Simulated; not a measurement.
# SrFe2As2, r2SCANh: a self-consistent calculation at fixed positions

Program: an electronic-structure code (development build), plane waves with its own PAW datasets. The cell is strained, with displaced atoms. It was generated, and needn't be a real material.

## Input

Lengths are in Å, energies in eV and positions fractional. Keys for the starting density, mixing and convergence are left out.

```yaml
crystal:
  lattice:
    - [-2.773856, 2.802337, -0.090559]
    - [0.065565, 2.666801, 5.874184]
    - [2.68115, 2.708609, 0.010984]
  atoms:
    - { symbol: Sr, position: [0.086746, 0.98967, 0.007464] }
    - { symbol: Fe, position: [0.755198, 0.534702, 0.179938] }
    - { symbol: Fe, position: [0.243295, 0.482037, 0.746749] }
    - { symbol: As, position: [0.597126, 0.773457, 0.554473] }
    - { symbol: As, position: [0.341781, 0.245746, 0.328115] }
kpoints:
  mp_grid: { grid: [3, 2, 4], shift: [0, 0, 0] }
magnetization:
  spin_polarized: false
scf:
  occupations: { method: fermi_dirac, width: 0.0443 }
hamiltonian:
  pseudopotentials: { kind: paw }
  xc: r2scanh
basis:
  ecutwfc: 500
```

## Result

The hybrid ran on the mesh above. Its free energy and density were then corrected to a 5×3×5 mesh, by adding the change that an r2SCAN run showed between the two meshes.

- Free energy: -22251.4415 eV per cell, -4450.2883 eV per atom (its zero depends on the PAW datasets)
- Valence electrons: 72
- k-points at the start of the run: 14
- Spin: not polarised

Electrons near each atom are the smooth valence density's integral over a sphere (radii in Å: Sr 1.40, Fe 1.40, As 1.40). The spheres may overlap, only waves up to 11 Å⁻¹ are summed, and the values aren't ionic charges.

| Atom | Electrons |
|---|---|
| Sr 1 | 8.24 |
| Fe 2 | 15.76 |
| Fe 3 | 15.79 |
| As 4 | 14.40 |
| As 5 | 14.40 |

Long-wave Fourier components of the smooth valence density, as its integral over the cell times exp(-iG·r), in electrons:

| h k l | d, Å | Re | Im |
|---|---|---|---|
| 0 1 0 | 5.909 | -18.6 | 1.89 |
| 1 0 0 | 3.791 | -9.69 | -6.18 |
| 1 1 0 | 3.686 | -17.5 | -4.78 |
| 0 1 1 | 3.633 | -10.8 | -4.98 |
| 0 0 1 | 3.621 | -5.03 | -5.22 |
| 0 2 0 | 2.954 | 6.20 | 0.70 |
| 1 -1 0 | 2.853 | 18.8 | 0.85 |
| 1 1 1 | 2.753 | -1.18 | 3.17 |
| 0 2 1 | 2.747 | 13.1 | 2.92 |
| 0 1 -1 | 2.731 | 6.31 | -1.88 |
| 1 0 -1 | 2.725 | 1.67 | -0.54 |
| 1 2 0 | 2.722 | 22.0 | -1.76 |
| 1 0 1 | 2.523 | 23.5 | 3.20 |
| 1 -1 -1 | 2.510 | 23.0 | -5.40 |

This state isn't known to be the ground state.
